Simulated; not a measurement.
# Lu2Si2Al, r2SCAN: a self-consistent calculation at fixed positions

Program: an electronic-structure code (development build), plane waves with its own PAW datasets. The cell is strained, with displaced atoms. It was generated, and needn't be a real material.

## Input

Lengths are in Å, energies in eV and positions fractional. Keys for the starting density, mixing and convergence are left out.

```yaml
crystal:
  lattice:
    - [0.065327, 0.06229, 3.988241]
    - [4.042357, -2.817017, 2.018753]
    - [3.922186, 2.735496, -1.881339]
  atoms:
    - { symbol: Lu, position: [0.503411, 0.702875, 0.712693] }
    - { symbol: Lu, position: [0.491755, 0.296381, 0.277287] }
    - { symbol: Si, position: [0.785479, 0.709161, 0.296125] }
    - { symbol: Si, position: [0.220928, 0.277791, 0.717488] }
    - { symbol: Al, position: [0.99917, 0.000756, 0.008299] }
kpoints:
  mp_grid: { grid: [6, 4, 4], shift: [0.0, 0.5, 0.0] }
magnetization:
  spin_polarized: false
scf:
  occupations: { method: fermi_dirac, width: 0.0204 }
  lower_state_search: "off"
hamiltonian:
  pseudopotentials: { kind: paw }
  xc: r2scan
basis:
  ecutwfc: 500
```

## Result

- Free energy: -31309.3352 eV per cell, -6261.8670 eV per atom (its zero depends on the PAW datasets)
- Energy extrapolated to zero smearing: -31309.3339 eV per cell
- Valence electrons: 61
- k-points at the start of the run: 48
- Spin: not polarised

Electrons near each atom are the smooth valence density's integral over a sphere (radii in Å: Lu 1.40, Si 1.40, Al 1.40). The spheres may overlap, only waves up to 11 Å⁻¹ are summed, and the values aren't ionic charges.

| Atom | Electrons |
|---|---|
| Lu 1 | 23.05 |
| Lu 2 | 23.06 |
| Si 3 | 3.68 |
| Si 4 | 3.69 |
| Al 5 | 2.28 |

Long-wave Fourier components of the smooth valence density, as its integral over the cell times exp(-iG·r), in electrons:

| h k l | d, Å | Re | Im |
|---|---|---|---|
| 0 1 0 | 4.632 | -11.6 | -0.08 |
| 0 0 1 | 4.542 | -8.02 | -0.30 |
| 0 1 1 | 3.980 | -29.7 | -1.26 |
| 1 1 0 | 3.613 | 7.16 | 0.10 |
| 1 0 -1 | 3.516 | 6.53 | -0.17 |
| 1 0 0 | 3.299 | -35.0 | -0.56 |
| 1 1 -1 | 3.201 | -34.3 | 0.59 |
| 0 1 -1 | 2.806 | 31.5 | -1.10 |
| 1 1 1 | 2.560 | 28.2 | 1.35 |
| 1 2 0 | 2.544 | 26.7 | 0.54 |
| 1 -1 -1 | 2.520 | 26.7 | -0.48 |
| 1 0 -2 | 2.448 | 27.3 | -1.25 |
| 0 2 1 | 2.418 | 20.9 | 0.75 |
| 0 1 2 | 2.380 | 18.6 | 1.23 |

This state isn't known to be the ground state.
